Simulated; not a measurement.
# Ba6Sn2O2, r2SCAN: a self-consistent calculation at fixed positions

Program: an electronic-structure code (development build), plane waves with its own PAW datasets. The cell is strained, with displaced atoms. It was generated, and needn't be a real material.

## Input

Lengths are in Å, energies in eV and positions fractional. Keys for the starting density, mixing and convergence are left out.

```yaml
crystal:
  lattice:
    - [10.986785, 0.017325, -0.025461]
    - [0.008662, 5.626123, -0.052851]
    - [-0.01273, -0.052851, 5.574785]
  atoms:
    - { symbol: Ba, position: [0.260807, 0.026737, 0.996151] }
    - { symbol: Ba, position: [0.745602, 0.067785, 0.991586] }
    - { symbol: Ba, position: [0.032533, 0.50317, 0.017925] }
    - { symbol: Ba, position: [0.477486, 0.47954, 0.928226] }
    - { symbol: Ba, position: [0.026783, 0.980793, 0.534361] }
    - { symbol: Ba, position: [0.50792, 0.944723, 0.553378] }
    - { symbol: Sn, position: [0.266269, 0.506242, 0.489209] }
    - { symbol: Sn, position: [0.784387, 0.48376, 0.498623] }
    - { symbol: O, position: [0.98155, 0.975322, 0.999769] }
    - { symbol: O, position: [0.462212, 0.082023, 0.017691] }
kpoints:
  mp_grid: { grid: [2, 3, 3], shift: [0.0, 0.5, 0.5] }
magnetization:
  spin_polarized: false
scf:
  occupations: { method: cold, width: 0.0198 }
  lower_state_search: "off"
hamiltonian:
  pseudopotentials: { kind: paw }
  xc: r2scan
basis:
  ecutwfc: 500
```

## Result

- Free energy: -49010.0641 eV per cell, -4901.0064 eV per atom (its zero depends on the PAW datasets)
- Energy extrapolated to zero smearing: -49010.0641 eV per cell
- Valence electrons: 100
- k-points at the start of the run: 10
- Spin: not polarised

Electrons near each atom are the smooth valence density's integral over a sphere (radii in Å: Ba 1.40, Sn 1.40, O 0.95). The spheres may overlap, only waves up to 11 Å⁻¹ are summed, and the values aren't ionic charges.

| Atom | Electrons |
|---|---|
| Ba 1 | 7.50 |
| Ba 2 | 7.35 |
| Ba 3 | 7.36 |
| Ba 4 | 7.48 |
| Ba 5 | 7.36 |
| Ba 6 | 7.37 |
| Sn 7 | 12.27 |
| Sn 8 | 12.17 |
| O 9 | 5.59 |
| O 10 | 5.70 |

Long-wave Fourier components of the smooth valence density, as the integral over the cell of the density times exp(-iG·r), in electrons:

| h k l | d, Å | Re | Im |
|---|---|---|---|
| 1 0 0 | 10.987 | 0.60 | -5.06 |
| 0 1 0 | 5.625 | -0.61 | -4.28 |
| 0 0 1 | 5.574 | 1.10 | 5.02 |
| 2 0 0 | 5.493 | 0.54 | 8.19 |
| 1 1 0 | 5.013 | 1.66 | 3.69 |
| 1 -1 0 | 5.001 | -3.00 | -2.29 |
| 1 0 -1 | 4.980 | -0.65 | 1.74 |
| 1 0 1 | 4.962 | -1.90 | -5.38 |
| 0 1 -1 | 3.997 | 21.1 | -8.54 |
| 2 1 0 | 3.936 | 20.4 | -0.33 |
| 2 -1 0 | 3.924 | 16.6 | -7.57 |
| 0 1 1 | 3.923 | 19.9 | -5.05 |
| 2 0 -1 | 3.921 | 18.2 | -4.92 |
| 2 0 1 | 3.904 | 18.3 | 3.28 |

This state isn't known to be the ground state.
